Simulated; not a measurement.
# Pb2LuPt2, a composed functional: a self-consistent calculation at fixed positions

Program: an electronic-structure code (development build), plane waves with its own PAW datasets. The cell is a known structure type with other elements put in, at an estimated volume. It was generated, and needn't be a real material.

## Input

Lengths are in Å, energies in eV and positions fractional. Keys for the starting density, mixing and convergence are left out.

```yaml
crystal:
  lattice:
    - [0.0, 4.593582, 0.0]
    - [4.593582, 0.0, 0.0]
    - [2.296791, 2.296791, -5.574115]
  atoms:
    - { symbol: Pb, position: [0.37, 0.37, 0.26] }
    - { symbol: Pb, position: [0.63, 0.63, 0.74] }
    - { symbol: Lu, position: [0.0, 0.0, 0.0] }
    - { symbol: Pt, position: [0.75, 0.25, 0.5] }
    - { symbol: Pt, position: [0.25, 0.75, 0.5] }
kpoints:
  mp_grid: { grid: [3, 3, 2], shift: [0, 0, 0] }
magnetization:
  spin_polarized: false
scf:
  occupations: { method: fermi_dirac }
hamiltonian:
  pseudopotentials: { kind: paw }
  xc: { exchange: pbe, correlation: pbe, exx: { coeff: 0.136 } }
basis:
  ecutwfc: 420
```

## Result

The hybrid ran on the mesh above. Its free energy and density were then corrected to a 4×4×3 mesh, by adding the change that a PBE run showed between the two meshes.

- Free energy: -63590.3113 eV per cell, -12718.0623 eV per atom (its zero depends on the PAW datasets)
- Valence electrons: 89
- k-points at the start of the run: 8
- Spin: not polarised

Electrons near each atom are the smooth valence density's integral over a sphere (radii in Å: Pb 1.40, Lu 1.40, Pt 1.40). The spheres may overlap, only waves up to 11 Å⁻¹ are summed, and the values aren't ionic charges.

| Atom | Electrons |
|---|---|
| Pb 1 | 12.30 |
| Pb 2 | 12.30 |
| Lu 3 | 22.52 |
| Pt 4 | 17.08 |
| Pt 5 | 17.08 |

Long-wave Fourier components of the smooth valence density, as its integral over the cell times exp(-iG·r), in electrons:

| h k l | d, Å | Re | Im |
|---|---|---|---|
| 0 0 1 | 5.574 | -10.6 | 0.00 |
| 0 1 0 | 4.247 | 6.39 | 0.00 |
| 0 1 1 | 4.247 | 6.40 | 0.00 |
| 1 0 0 | 4.247 | 6.39 | 0.00 |
| 1 0 1 | 4.247 | 6.40 | 0.00 |
| 1 1 1 | 3.248 | 10.6 | 0.00 |
| 1 -1 0 | 3.248 | 10.5 | 0.00 |
| 0 1 2 | 2.889 | 27.7 | 0.00 |
| 0 1 -1 | 2.889 | 27.7 | 0.00 |
| 1 0 2 | 2.889 | 27.7 | 0.00 |
| 1 0 -1 | 2.889 | 27.7 | 0.00 |
| 1 1 0 | 2.806 | 35.9 | 0.00 |
| 1 1 2 | 2.806 | 35.9 | 0.00 |
| 1 -1 1 | 2.806 | 35.9 | 0.00 |

This state isn't known to be the ground state.
